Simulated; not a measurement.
# MnGeIr, a composed functional: a self-consistent calculation at fixed positions

Program: an electronic-structure code (development build), plane waves with its own PAW datasets. The cell is a known structure type with other elements put in, at an estimated volume. It was generated, and needn't be a real material.

## Input

Lengths are in Å, energies in eV and positions fractional. Keys for the starting density, mixing and convergence are left out.

```yaml
crystal:
  lattice:
    - [0.0, 2.897405, 2.897405]
    - [2.897405, 0.0, 2.897405]
    - [2.897405, 2.897405, 0.0]
  atoms:
    - { symbol: Mn, position: [0.0, 0.0, 0.0], spin: 4.5 }
    - { symbol: Ge, position: [0.25, 0.25, 0.25] }
    - { symbol: Ir, position: [0.5, 0.5, 0.5], spin: 1.0 }
kpoints:
  mp_grid: { grid: [3, 3, 3], shift: [0, 0, 0] }
magnetization:
  spin_polarized: true
scf:
  occupations: { method: gaussian, width: 0.0195 }
  lower_state_search: full
hamiltonian:
  pseudopotentials: { kind: paw }
  xc:
    exchange: pbe
    correlation: pbe
    exx: { coeff: 0.447, omega: 0.263 }
basis:
  ecutwfc: 420
```

## Result

The hybrid ran on the mesh above. Its free energy and density were then corrected to a 5×5×5 mesh, by adding the change that a PBE run showed between the two meshes.

- Free energy: -20133.5597 eV per cell, -6711.1866 eV per atom (its zero depends on the PAW datasets)
- Valence electrons: 46
- Spin: collinear
- Total spin moment of the cell: about 3.5 μB

Electrons near each atom are the smooth valence density's integral over a sphere (radii in Å: Mn 1.40, Ge 1.40, Ir 1.40). The spheres may overlap, only waves up to 11 Å⁻¹ are summed, and the values aren't ionic charges. The spin moments are the program's own, from other spheres that don't overlap.

| Atom | Electrons | Spin moment, μB |
|---|---|---|
| Mn 1 | 14.22 | 4.18 |
| Ge 2 | 13.50 | -0.16 |
| Ir 3 | 16.12 | -0.34 |

Long-wave Fourier components of the smooth valence density, as the integral over the cell of the density times exp(-iG·r), in electrons:

| h k l | d, Å | Re | Im |
|---|---|---|---|
| 0 1 0 | 3.346 | -0.08 | -10.2 |
| 1 0 0 | 3.346 | -0.08 | -10.2 |
| 0 0 1 | 3.346 | -0.08 | -10.2 |
| 1 1 1 | 3.346 | -0.08 | 10.2 |
| 0 1 1 | 2.897 | 10.2 | 0.00 |
| 1 0 1 | 2.897 | 10.2 | 0.00 |
| 1 1 0 | 2.897 | 10.2 | 0.00 |
| 1 -1 0 | 2.049 | 21.1 | 0.00 |
| 0 1 -1 | 2.049 | 21.0 | 0.00 |
| 1 0 -1 | 2.049 | 21.0 | 0.00 |
| 1 2 1 | 2.049 | 21.0 | 0.00 |
| 2 1 1 | 2.049 | 21.0 | 0.00 |
| 1 1 2 | 2.049 | 21.1 | 0.00 |
| 0 1 2 | 1.747 | 2.25 | 6.43 |

This state isn't known to be the ground state. The atoms' spin moments are those before the correction to the finer mesh.
